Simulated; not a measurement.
# RbCd4Ge3, r2SCAN: a self-consistent calculation at fixed positions

Program: an electronic-structure code (development build), plane waves with its own PAW datasets. The cell is a known structure type with other elements put in, at an estimated volume. It was generated, and needn't be a real material.

## Input

Lengths are in Å, energies in eV and positions fractional. Keys for the starting density, mixing and convergence are left out.

```yaml
crystal:
  lattice:
    - [4.408283, 0.0, 0.0]
    - [-2.204142, 3.817688, 0.0]
    - [-2.204142, 1.272563, 12.131181]
  atoms:
    - { symbol: Rb, position: [0.5, 0.5, 0.5] }
    - { symbol: Cd, position: [0.08647, 0.91353, 0.25941] }
    - { symbol: Cd, position: [0.91353, 0.08647, 0.74059] }
    - { symbol: Cd, position: [0.30242, 0.69758, 0.90726] }
    - { symbol: Cd, position: [0.69758, 0.30242, 0.09274] }
    - { symbol: Ge, position: [0.231, 0.769, 0.693] }
    - { symbol: Ge, position: [0.769, 0.231, 0.307] }
    - { symbol: Ge, position: [0.0, 0.0, 0.0] }
kpoints:
  mp_grid: { grid: [5, 5, 2], shift: [0.5, 0.5, 0.0] }
magnetization:
  spin_polarized: false
scf:
  occupations: { method: fermi_dirac }
  lower_state_search: "off"
hamiltonian:
  pseudopotentials: { kind: paw }
  xc: r2scan
basis:
  ecutwfc: 500
```

## Result

- Free energy: -49258.6310 eV per cell, -6157.3289 eV per atom (its zero depends on the PAW datasets)
- Energy extrapolated to zero smearing: -49258.5608 eV per cell
- Valence electrons: 131
- k-points at the start of the run: 18
- Spin: not polarised

Electrons near each atom are the smooth valence density's integral over a sphere (radii in Å: Rb 1.40, Cd 1.40, Ge 1.40). The spheres may overlap, only waves up to 11 Å⁻¹ are summed, and the values aren't ionic charges.

| Atom | Electrons |
|---|---|
| Rb 1 | 7.49 |
| Cd 2 | 18.87 |
| Cd 3 | 18.87 |
| Cd 4 | 18.76 |
| Cd 5 | 18.76 |
| Ge 6 | 13.01 |
| Ge 7 | 13.01 |
| Ge 8 | 12.90 |

Long-wave Fourier components of the smooth valence density, as its integral over the cell times exp(-iG·r), in electrons:

| h k l | d, Å | Re | Im |
|---|---|---|---|
| 0 0 1 | 12.131 | 25.7 | 0.00 |
| 0 0 2 | 6.066 | -20.8 | 0.00 |
| 0 0 3 | 4.044 | 25.4 | 0.00 |
| 0 1 0 | 3.797 | 24.5 | 0.00 |
| 1 0 0 | 3.797 | 24.5 | 0.00 |
| 1 -1 -1 | 3.797 | 24.5 | 0.00 |
| 1 0 -1 | 3.736 | -14.9 | 0.00 |
| 1 -1 0 | 3.736 | -14.9 | 0.00 |
| 0 1 1 | 3.736 | -14.9 | 0.00 |
| 0 1 -1 | 3.520 | 24.9 | 0.00 |
| 1 0 1 | 3.520 | 24.9 | 0.00 |
| 1 -1 -2 | 3.520 | 24.9 | 0.00 |
| 0 1 2 | 3.381 | -38.1 | 0.00 |
| 1 0 -2 | 3.381 | -38.1 | 0.00 |

This state isn't known to be the ground state.
